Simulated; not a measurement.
# Cu2Cr2S4, r2SCAN: a self-consistent calculation at fixed positions

Program: an electronic-structure code (development build), plane waves with its own PAW datasets. The cell matches entry 9012112 of the Crystallography Open Database, at 1.044 times its volume per atom.

## Input

Lengths are in Å, energies in eV and positions fractional. Keys for the starting density, mixing and convergence are left out.

```yaml
crystal:
  lattice:
    - [0.0, 2.03389931, 12.58941696]
    - [-1.76141024, -1.01694965, 12.58941696]
    - [1.76141024, -1.01694965, 12.58941696]
  atoms:
    - { symbol: Cu, position: [0.07375, 0.07375, 0.07375] }
    - { symbol: Cu, position: [0.57375, 0.57375, 0.57375] }
    - { symbol: Cr, position: [0.0, 0.0, 0.0] }
    - { symbol: Cr, position: [0.5, 0.5, 0.5] }
    - { symbol: S, position: [0.13305, 0.13305, 0.13305] }
    - { symbol: S, position: [0.63305, 0.63305, 0.63305] }
    - { symbol: S, position: [0.37085, 0.37085, 0.37085] }
    - { symbol: S, position: [0.87085, 0.87085, 0.87085] }
kpoints:
  mp_grid: { grid: [6, 6, 6], shift: [0.0, 0.0, 0.0] }
magnetization:
  spin_polarized: true
scf:
  occupations: { method: gaussian, width: 0.0674 }
hamiltonian:
  pseudopotentials: { kind: paw }
  xc: r2scan
basis:
  ecutwfc: 500
```

## Result

- Free energy: -23657.2030 eV per cell, -2957.1504 eV per atom (its zero depends on the PAW datasets)
- Energy extrapolated to zero smearing: -23657.2030 eV per cell
- Valence electrons: 90
- k-points at the start of the run: 112 (the crystal's symmetry wasn't imposed)
- Spin: collinear
- Total spin moment of the cell: about 0.0 μB

Electrons near each atom are the smooth valence density's integral over a sphere (radii in Å: Cu 1.40, Cr 1.40, S 1.32). The spheres may overlap, only waves up to 11 Å⁻¹ are summed, and the values aren't ionic charges. The spin moments are the program's own, from other spheres that don't overlap.

| Atom | Electrons | Spin moment, μB |
|---|---|---|
| Cu 1 | 18.53 | -0.02 |
| Cu 2 | 18.53 | 0.02 |
| Cr 3 | 13.33 | -2.78 |
| Cr 4 | 13.33 | 2.78 |
| S 5 | 5.51 | -0.08 |
| S 6 | 5.51 | 0.08 |
| S 7 | 5.51 | 0.03 |
| S 8 | 5.51 | -0.03 |

Long-wave Fourier components of the smooth valence density, as its integral over the cell times exp(-iG·r), in electrons:

| h k l | d, Å | Re | Im |
|---|---|---|---|
| 2 2 2 | 6.295 | -3.58 | -12.8 |
| 4 4 4 | 3.147 | 31.5 | 21.2 |
| 1 1 0 | 3.012 | 35.4 | -23.3 |
| 1 0 1 | 3.012 | 35.4 | -23.3 |
| 0 1 1 | 3.012 | 35.4 | -23.3 |
| 1 2 1 | 2.903 | 0.44 | -27.1 |
| 1 1 2 | 2.903 | 0.44 | -27.1 |
| 2 1 1 | 2.903 | 0.44 | -27.1 |
| 3 3 2 | 2.562 | 1.07 | 13.7 |
| 3 2 3 | 2.562 | 1.07 | 13.7 |
| 2 3 3 | 2.562 | 1.07 | 13.7 |
| 3 4 3 | 2.373 | 11.3 | 26.0 |
| 3 3 4 | 2.373 | 11.3 | 26.0 |
| 4 3 3 | 2.373 | 11.3 | 26.0 |

This state isn't known to be the ground state.
